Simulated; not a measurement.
# Tb4Pt4BGa3, a composed functional: a self-consistent calculation at fixed positions

Program: an electronic-structure code (development build), plane waves with its own PAW datasets. The cell is a crystal's, with a point defect. It was generated, and needn't be a real material.

## Input

Lengths are in Å, energies in eV and positions fractional. Keys for the starting density, mixing and convergence are left out.

```yaml
crystal:
  lattice:
    - [6.87992, -0.07606, 0.031578]
    - [-0.048583, 4.420541, 0.03608]
    - [0.034944, 0.062506, 7.621306]
  atoms:
    - { symbol: Tb, position: [0.998398, 0.248125, 0.69853] }
    - { symbol: Tb, position: [0.526255, 0.787223, 0.201665] }
    - { symbol: Tb, position: [0.456231, 0.273906, 0.820641] }
    - { symbol: Tb, position: [0.058431, 0.725902, 0.299278] }
    - { symbol: Pt, position: [0.232918, 0.237516, 0.102985] }
    - { symbol: Pt, position: [0.301212, 0.797629, 0.600272] }
    - { symbol: Pt, position: [0.726766, 0.267124, 0.366739] }
    - { symbol: Pt, position: [0.775299, 0.752515, 0.889542] }
    - { symbol: B, position: [0.338833, 0.260452, 0.415591] }
    - { symbol: Ga, position: [0.170193, 0.720591, 0.906312] }
    - { symbol: Ga, position: [0.815464, 0.259473, 0.066032] }
    - { symbol: Ga, position: [0.655246, 0.756245, 0.584373] }
kpoints:
  mp_grid: { grid: [3, 4, 3], shift: [0.5, 0.0, 0.5] }
magnetization:
  spin_polarized: false
scf:
  occupations: { method: fermi_dirac }
  lower_state_search: "off"
hamiltonian:
  pseudopotentials: { kind: paw }
  xc: { exchange: { pbe: 0.27, rpw86: 0.73 }, correlation: lda }
basis:
  ecutwfc: 420
```

## Result

- Free energy: -102620.2735 eV per cell, -8551.6895 eV per atom (its zero depends on the PAW datasets)
- Energy extrapolated to zero smearing: -102619.7655 eV per cell
- Valence electrons: 190
- k-points at the start of the run: 19
- Spin: not polarised

Electrons near each atom are the smooth valence density's integral over a sphere (radii in Å: Tb 1.40, Pt 1.40, B 1.15, Ga 1.40). The spheres may overlap, only waves up to 11 Å⁻¹ are summed, and the values aren't ionic charges.

| Atom | Electrons |
|---|---|
| Tb 1 | 16.94 |
| Tb 2 | 17.00 |
| Tb 3 | 17.08 |
| Tb 4 | 16.96 |
| Pt 5 | 17.16 |
| Pt 6 | 17.18 |
| Pt 7 | 17.10 |
| Pt 8 | 17.19 |
| B 9 | 2.38 |
| Ga 10 | 12.33 |
| Ga 11 | 12.37 |
| Ga 12 | 12.27 |

Long-wave Fourier components of the smooth valence density, as its integral over the cell times exp(-iG·r), in electrons:

| h k l | d, Å | Re | Im |
|---|---|---|---|
| 0 0 1 | 7.620 | 11.8 | 3.74 |
| 1 0 0 | 6.878 | -1.04 | 0.97 |
| 1 0 1 | 5.130 | 8.87 | -3.41 |
| 1 0 -1 | 5.082 | -2.53 | -3.51 |
| 0 1 0 | 4.419 | 0.81 | 7.56 |
| 0 1 1 | 3.851 | -1.40 | -12.0 |
| 0 0 2 | 3.810 | -16.6 | -1.93 |
| 0 1 -1 | 3.796 | -4.40 | -11.0 |
| 1 -1 0 | 3.756 | -11.1 | 4.03 |
| 1 1 0 | 3.681 | 1.05 | -8.92 |
| 2 0 0 | 3.439 | -16.1 | -9.38 |
| 1 -1 -1 | 3.381 | 17.6 | -20.2 |
| 1 -1 1 | 3.357 | 14.8 | 10.4 |
| 1 0 2 | 3.346 | -17.5 | 9.03 |

This state isn't known to be the ground state.
